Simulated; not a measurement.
# Er3Ge2NiAl3, r2SCAN: a self-consistent calculation at fixed positions

Program: an electronic-structure code (development build), plane waves with its own PAW datasets. The cell is strained, with displaced atoms. It was generated, and needn't be a real material.

## Input

Lengths are in Å, energies in eV and positions fractional. Keys for the starting density, mixing and convergence are left out.

```yaml
crystal:
  lattice:
    - [6.518693, 0.093283, 0.016086]
    - [-3.178561, 5.886797, -0.110308]
    - [0.009761, -0.071653, 4.204379]
  atoms:
    - { symbol: Er, position: [0.978684, 0.412294, 0.463131] }
    - { symbol: Er, position: [0.40813, 0.976813, 0.495895] }
    - { symbol: Er, position: [0.603946, 0.592261, 0.484391] }
    - { symbol: Ge, position: [0.67332, 0.325537, 0.008097] }
    - { symbol: Ge, position: [0.333201, 0.681005, 0.039046] }
    - { symbol: Ni, position: [0.019906, 0.014255, 0.46788] }
    - { symbol: Al, position: [0.770036, 0.023593, 0.003026] }
    - { symbol: Al, position: [0.223644, 0.193371, 0.005615] }
    - { symbol: Al, position: [0.984256, 0.761019, 0.992599] }
kpoints:
  mp_grid: { grid: [3, 3, 4], shift: [0.0, 0.0, 0.0] }
magnetization:
  spin_polarized: false
scf:
  occupations: { method: fermi_dirac, width: 0.0177 }
  lower_state_search: standard
hamiltonian:
  pseudopotentials: { kind: paw }
  xc: r2scan
basis:
  ecutwfc: 500
```

## Result

- Free energy: -52366.7985 eV per cell, -5818.5332 eV per atom (its zero depends on the PAW datasets)
- Energy extrapolated to zero smearing: -52366.7534 eV per cell
- Valence electrons: 121
- k-points at the start of the run: 19
- Spin: not polarised

Electrons near each atom are the smooth valence density's integral over a sphere (radii in Å: Er 1.40, Ge 1.40, Ni 1.38, Al 1.40). The spheres may overlap, only waves up to 11 Å⁻¹ are summed, and the values aren't ionic charges.

| Atom | Electrons |
|---|---|
| Er 1 | 20.17 |
| Er 2 | 20.20 |
| Er 3 | 20.07 |
| Ge 4 | 13.42 |
| Ge 5 | 13.26 |
| Ni 6 | 17.87 |
| Al 7 | 2.34 |
| Al 8 | 2.27 |
| Al 9 | 2.32 |

Long-wave Fourier components of the smooth valence density, as its integral over the cell times exp(-iG·r), in electrons:

| h k l | d, Å | Re | Im |
|---|---|---|---|
| 0 1 0 | 5.929 | -5.06 | 1.84 |
| 1 0 0 | 5.780 | -5.31 | 2.12 |
| 1 -1 0 | 5.645 | -11.4 | -2.59 |
| 0 0 1 | 4.202 | -40.4 | -12.7 |
| 0 1 -1 | 3.486 | -12.0 | -4.15 |
| 1 1 0 | 3.422 | 15.9 | -38.0 |
| 1 0 -1 | 3.418 | -11.6 | 2.73 |
| 1 -1 1 | 3.405 | -9.70 | 2.62 |
| 1 0 1 | 3.380 | -13.4 | -4.00 |
| 0 1 1 | 3.374 | -10.9 | 0.62 |
| 1 -2 0 | 3.338 | 14.7 | -22.2 |
| 1 -1 -1 | 3.337 | -15.2 | 0.65 |
| 2 -1 0 | 3.258 | 15.9 | 23.3 |
| 0 2 0 | 2.965 | 27.1 | 1.46 |

This state isn't known to be the ground state.
